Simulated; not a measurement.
# Ru2Hf2, a composed functional: a self-consistent calculation at fixed positions

Program: an electronic-structure code (development build), plane waves with its own PAW datasets. The cell is strained, with displaced atoms. It was generated, and needn't be a real material.

## Input

Lengths are in Å, energies in eV and positions fractional. Keys for the starting density, mixing and convergence are left out.

```yaml
crystal:
  lattice:
    - [3.217221, 0.001249, -3.233535]
    - [-0.003103, 3.222735, -0.004352]
    - [3.224344, -0.007455, 3.240657]
  atoms:
    - { symbol: Ru, position: [0.029701, 0.512285, 0.491522], spin: 2.0 }
    - { symbol: Ru, position: [0.503499, 0.509003, 0.016994], spin: 2.0 }
    - { symbol: Hf, position: [0.993157, 0.032535, 0.990731] }
    - { symbol: Hf, position: [0.495255, 0.002752, 0.494271] }
kpoints:
  mp_grid: { grid: [2, 3, 2], shift: [0, 0, 0] }
magnetization:
  spin_polarized: true
scf:
  occupations: { method: fermi_dirac }
hamiltonian:
  pseudopotentials: { kind: paw }
  xc: { exchange: pbesol, correlation: pbesol, exx: { coeff: 0.255 } }
basis:
  ecutwfc: 420
```

## Result

The hybrid ran on the mesh above. Its free energy and density were then corrected to a 4×6×4 mesh, by adding the change that a PBEsol run showed between the two meshes.

- Free energy: -42937.0277 eV per cell, -10734.2569 eV per atom (its zero depends on the PAW datasets)
- Valence electrons: 84
- k-points at the start of the run: 8
- Spin: collinear, with every site's spin moment under 0.01 μB

Electrons near each atom are the smooth valence density's integral over a sphere (radii in Å: Ru 1.40, Hf 1.40). The spheres may overlap, only waves up to 11 Å⁻¹ are summed, and the values aren't ionic charges.

| Atom | Electrons |
|---|---|
| Ru 1 | 15.34 |
| Ru 2 | 15.34 |
| Hf 3 | 24.10 |
| Hf 4 | 24.14 |

Long-wave Fourier components of the smooth valence density, as its integral over the cell times exp(-iG·r), in electrons:

| h k l | d, Å | Re | Im |
|---|---|---|---|
| 0 0 1 | 4.571 | -0.09 | -1.59 |
| 1 0 0 | 4.561 | -0.24 | -1.83 |
| 1 0 -1 | 3.237 | 16.1 | 1.20 |
| 0 1 0 | 3.223 | 15.3 | -2.63 |
| 1 0 1 | 3.221 | 15.8 | 5.76 |
| 0 1 -1 | 2.638 | -0.58 | -4.78 |
| 1 1 0 | 2.633 | 0.07 | -1.21 |
| 1 -1 0 | 2.631 | -0.41 | 4.33 |
| 0 1 1 | 2.630 | -0.05 | -1.44 |
| 1 1 -1 | 2.287 | 41.2 | -5.35 |
| 0 0 2 | 2.286 | 41.6 | 1.88 |
| 1 -1 -1 | 2.281 | 41.4 | 2.62 |
| 2 0 0 | 2.281 | 41.3 | -0.85 |
| 1 -1 1 | 2.280 | 41.1 | 4.43 |

This state isn't known to be the ground state.
